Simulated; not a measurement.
# Nb2B2O8, a composed functional: a self-consistent calculation at fixed positions

Program: an electronic-structure code (development build), plane waves with its own PAW datasets. The cell is a crystal's, with a point defect. It was generated, and needn't be a real material.

## Input

Lengths are in Å, energies in eV and positions fractional. Keys for the starting density, mixing and convergence are left out.

```yaml
crystal:
  lattice:
    - [-3.118724, 3.177562, 2.796174]
    - [3.135757, -3.177447, 2.815372]
    - [3.103174, 3.161897, -2.796043]
  atoms:
    - { symbol: Nb, position: [0.88827, 0.144275, 0.731147] }
    - { symbol: Nb, position: [0.144188, 0.865602, 0.300201] }
    - { symbol: B, position: [0.644017, 0.388663, 0.264209] }
    - { symbol: O, position: [0.360802, 0.649537, 0.724642] }
    - { symbol: O, position: [0.272466, 0.152856, 0.076015] }
    - { symbol: O, position: [0.199235, 0.627455, 0.923977] }
    - { symbol: O, position: [0.611854, 0.232306, 0.452019] }
    - { symbol: O, position: [0.202214, 0.318194, 0.575155] }
    - { symbol: B, position: [0.677502, 0.770266, 0.911519] }
    - { symbol: O, position: [0.784232, 0.743013, 0.415978] }
    - { symbol: O, position: [0.401029, 0.82561, 0.58033] }
    - { symbol: O, position: [0.765863, 0.353807, 0.045569] }
kpoints:
  mp_grid: { grid: [4, 4, 4], shift: [0.5, 0.0, 0.0] }
magnetization:
  spin_polarized: false
scf:
  occupations: { method: fermi_dirac }
  lower_state_search: "off"
hamiltonian:
  pseudopotentials: { kind: paw }
  xc:
    exchange: { pbe: { weight: 1.0, kappa: 1.192, mu: 0.1807 } }
    correlation: { pbe: { weight: 1.0, beta: 0.0743 } }
basis:
  ecutwfc: 420
```

## Result

- Free energy: -13871.8171 eV per cell, -1155.9848 eV per atom (its zero depends on the PAW datasets)
- Energy extrapolated to zero smearing: -13871.7580 eV per cell
- Valence electrons: 80
- k-points at the start of the run: 32
- Spin: not polarised

Electrons near each atom are the smooth valence density's integral over a sphere (radii in Å: Nb 1.40, B 1.15, O 0.95). The spheres may overlap, only waves up to 11 Å⁻¹ are summed, and the values aren't ionic charges.

| Atom | Electrons |
|---|---|
| Nb 1 | 11.86 |
| Nb 2 | 11.94 |
| B 3 | 4.74 |
| O 4 | 6.34 |
| O 5 | 5.74 |
| O 6 | 5.80 |
| O 7 | 5.90 |
| O 8 | 5.91 |
| B 9 | 3.33 |
| O 10 | 5.89 |
| O 11 | 6.09 |
| O 12 | 5.84 |

Long-wave Fourier components of the smooth valence density, as the integral over the cell of the density times exp(-iG·r), in electrons:

| h k l | d, Å | Re | Im |
|---|---|---|---|
| 1 -1 0 | 4.458 | -6.29 | 0.85 |
| 0 0 1 | 4.436 | -7.29 | 3.54 |
| 1 0 0 | 4.202 | 3.25 | -6.07 |
| 0 1 -1 | 4.202 | -9.13 | -0.36 |
| 0 1 0 | 4.185 | 4.30 | -0.54 |
| 1 0 -1 | 4.159 | 3.54 | -0.57 |
| 1 -1 1 | 3.170 | -29.1 | -5.82 |
| 1 -1 -1 | 3.119 | 22.9 | 1.03 |
| 1 1 -1 | 2.806 | 0.74 | -5.76 |
| 1 -2 1 | 2.531 | 4.50 | 2.40 |
| 2 -1 0 | 2.525 | 6.70 | 1.17 |
| 1 0 1 | 2.523 | 5.23 | -2.25 |
| 0 1 -2 | 2.517 | 5.59 | -4.50 |
| 1 -2 0 | 2.514 | 4.27 | -1.77 |

This state isn't known to be the ground state.
